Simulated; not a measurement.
# CrCuO2, a composed functional: a self-consistent calculation at fixed positions

Program: an electronic-structure code (development build), plane waves with its own PAW datasets. The cell is a known structure type with other elements put in, at an estimated volume. It was generated, and needn't be a real material.

## Input

Lengths are in Å, energies in eV and positions fractional. Keys for the starting density, mixing and convergence are left out.

```yaml
crystal:
  lattice:
    - [0.77398253, -2.94709038, 0.0]
    - [0.0, 1.57517667, -2.60830345]
    - [5.22385232, 2.94709038, 0.0]
  atoms:
    - { symbol: Cr, position: [0.0, 0.0, 0.0], spin: 3.0 }
    - { symbol: Cu, position: [0.5, 0.5, 0.5], spin: 1.0 }
    - { symbol: O, position: [0.1111, 0.8889, 0.3333] }
    - { symbol: O, position: [0.8889, 0.1111, 0.6667] }
kpoints:
  mp_grid: { grid: [4, 4, 2], shift: [0, 0, 0] }
magnetization:
  spin_polarized: true
scf:
  occupations: { method: fermi_dirac, width: 0.0422 }
hamiltonian:
  pseudopotentials: { kind: paw }
  xc:
    exchange: hjs_pbesol
    correlation: pbesol
    exx: { coeff: 0.183, omega: 0.204 }
basis:
  ecutwfc: 420
```

## Result

The hybrid ran on the mesh above. Its free energy and density were then corrected to a 7×7×3 mesh, by adding the change that a PBEsol run showed between the two meshes.

- Free energy: -11071.6541 eV per cell, -2767.9135 eV per atom (its zero depends on the PAW datasets)
- Valence electrons: 45
- k-points at the start of the run: 14
- Spin: collinear
- Total spin moment of the cell: about 2.0 μB

Electrons near each atom are the smooth valence density's integral over a sphere (radii in Å: Cr 1.40, Cu 1.40, O 0.95). The spheres may overlap, only waves up to 11 Å⁻¹ are summed, and the values aren't ionic charges. The spin moments are the program's own, from other spheres that don't overlap.

| Atom | Electrons | Spin moment, μB |
|---|---|---|
| Cr 1 | 13.43 | 2.72 |
| Cu 2 | 19.15 | -0.89 |
| O 3 | 5.70 | -0.35 |
| O 4 | 5.70 | -0.35 |

Long-wave Fourier components of the smooth valence density, as its integral over the cell times exp(-iG·r), in electrons:

| h k l | d, Å | Re | Im |
|---|---|---|---|
| 0 0 1 | 5.734 | -10.7 | 0.00 |
| 0 0 2 | 2.867 | 18.8 | 0.00 |
| 1 0 0 | 2.608 | 1.18 | 0.00 |
| 1 -1 -1 | 2.608 | 1.18 | 0.00 |
| 0 1 0 | 2.608 | 1.18 | 0.00 |
| 1 0 -1 | 2.523 | 22.8 | 0.00 |
| 1 -1 0 | 2.523 | 22.8 | 0.00 |
| 0 1 1 | 2.523 | 22.8 | 0.00 |
| 1 0 1 | 2.249 | 13.3 | 0.00 |
| 1 -1 -2 | 2.249 | 13.3 | 0.00 |
| 0 1 -1 | 2.249 | 13.3 | 0.00 |
| 1 0 -2 | 2.094 | -10.7 | 0.00 |
| 1 -1 1 | 2.094 | -10.7 | 0.00 |
| 0 1 2 | 2.094 | -10.7 | 0.00 |

This state isn't known to be the ground state.
